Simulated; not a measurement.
# Bi4Y2I2O8, PBE: a self-consistent calculation at fixed positions

Program: an electronic-structure code (development build), plane waves with its own PAW datasets. The cell is a slab in vacuum. It was generated, and needn't be a real material.

## Input

Lengths are in Å, energies in eV and positions fractional. Keys for the starting density, mixing and convergence are left out.

```yaml
crystal:
  lattice:
    - [3.8667, 0.0, 0.0]
    - [-0.041962, -3.965142, 0.0]
    - [0.0, 0.0, 35.14607285]
  atoms:
    - { symbol: Bi, position: [0.461599, 0.433817, 0.44268116] }
    - { symbol: Bi, position: [0.451929, 0.402863, 0.72320146] }
    - { symbol: Bi, position: [0.460557, 0.441659, 0.315768] }
    - { symbol: Bi, position: [0.47952, 0.439377, 0.5915344] }
    - { symbol: "Y", position: [0.015653, 0.961556, 0.24184779] }
    - { symbol: "Y", position: [0.973145, 0.93337, 0.51922253] }
    - { symbol: I, position: [0.006238, 0.956551, 0.38005103] }
    - { symbol: I, position: [0.965834, 0.921693, 0.65574717] }
    - { symbol: O, position: [0.964372, 0.471013, 0.47452748] }
    - { symbol: O, position: [0.916594, 0.353329, 0.74802918] }
    - { symbol: O, position: [0.424939, 0.937499, 0.47717263] }
    - { symbol: O, position: [0.433519, 0.884779, 0.75815221] }
    - { symbol: O, position: [0.945934, 0.43729, 0.28250271] }
    - { symbol: O, position: [0.937751, 0.449714, 0.55962895] }
    - { symbol: O, position: [0.515853, 0.985579, 0.27920291] }
    - { symbol: O, position: [0.475513, 0.909765, 0.55176634] }
kpoints:
  mp_grid: { grid: [5, 5, 1], shift: [0.0, 0.5, 0.0] }
magnetization:
  spin_polarized: false
scf:
  occupations: { method: fermi_dirac }
  lower_state_search: "off"
hamiltonian:
  pseudopotentials: { kind: paw }
  xc: pbe
efield:
  axis: 3
  dipole_correction: true
basis:
  ecutwfc: 420
```

## Result

- Free energy: -76850.3053 eV per cell, -4803.1441 eV per atom (its zero depends on the PAW datasets)
- Energy extrapolated to zero smearing: -76850.1948 eV per cell
- Valence electrons: 164
- k-points at the start of the run: 13
- Spin: not polarised

Electrons near each atom are the smooth valence density's integral over a sphere (radii in Å: Bi 1.40, Y 1.40, I 1.40, O 0.95). The spheres may overlap, only waves up to 11 Å⁻¹ are summed, and the values aren't ionic charges.

| Atom | Electrons |
|---|---|
| Bi 1 | 12.70 |
| Bi 2 | 12.80 |
| Bi 3 | 12.67 |
| Bi 4 | 12.67 |
| Y 5 | 8.72 |
| Y 6 | 8.91 |
| I 7 | 15.12 |
| I 8 | 15.11 |
| O 9 | 5.65 |
| O 10 | 5.53 |
| O 11 | 5.63 |
| O 12 | 5.35 |
| O 13 | 5.65 |
| O 14 | 5.69 |
| O 15 | 5.65 |
| O 16 | 5.67 |

Long-wave Fourier components of the smooth valence density, as the integral over the cell of the density times exp(-iG·r), in electrons:

| h k l | d, Å | Re | Im |
|---|---|---|---|
| 0 0 1 | 35.146 | -92.1 | -0.69 |
| 0 0 2 | 17.573 | -14.6 | 0.69 |
| 0 0 3 | 11.715 | 20.1 | 1.40 |
| 0 0 4 | 8.787 | 24.8 | -5.17 |
| 0 0 5 | 7.029 | -15.9 | 3.87 |
| 0 0 6 | 5.858 | -20.3 | 5.22 |
| 0 0 7 | 5.021 | 14.9 | -9.06 |
| 0 0 8 | 4.393 | 8.37 | 0.06 |
| 0 1 0 | 3.965 | 0.18 | -3.31 |
| 0 1 1 | 3.940 | 2.16 | -6.79 |
| 0 1 -1 | 3.940 | 0.90 | 5.14 |
| 0 0 9 | 3.905 | -0.49 | 3.15 |
| 0 1 2 | 3.868 | 1.54 | 5.34 |
| 0 1 -2 | 3.868 | -5.11 | 7.54 |

This state isn't known to be the ground state.
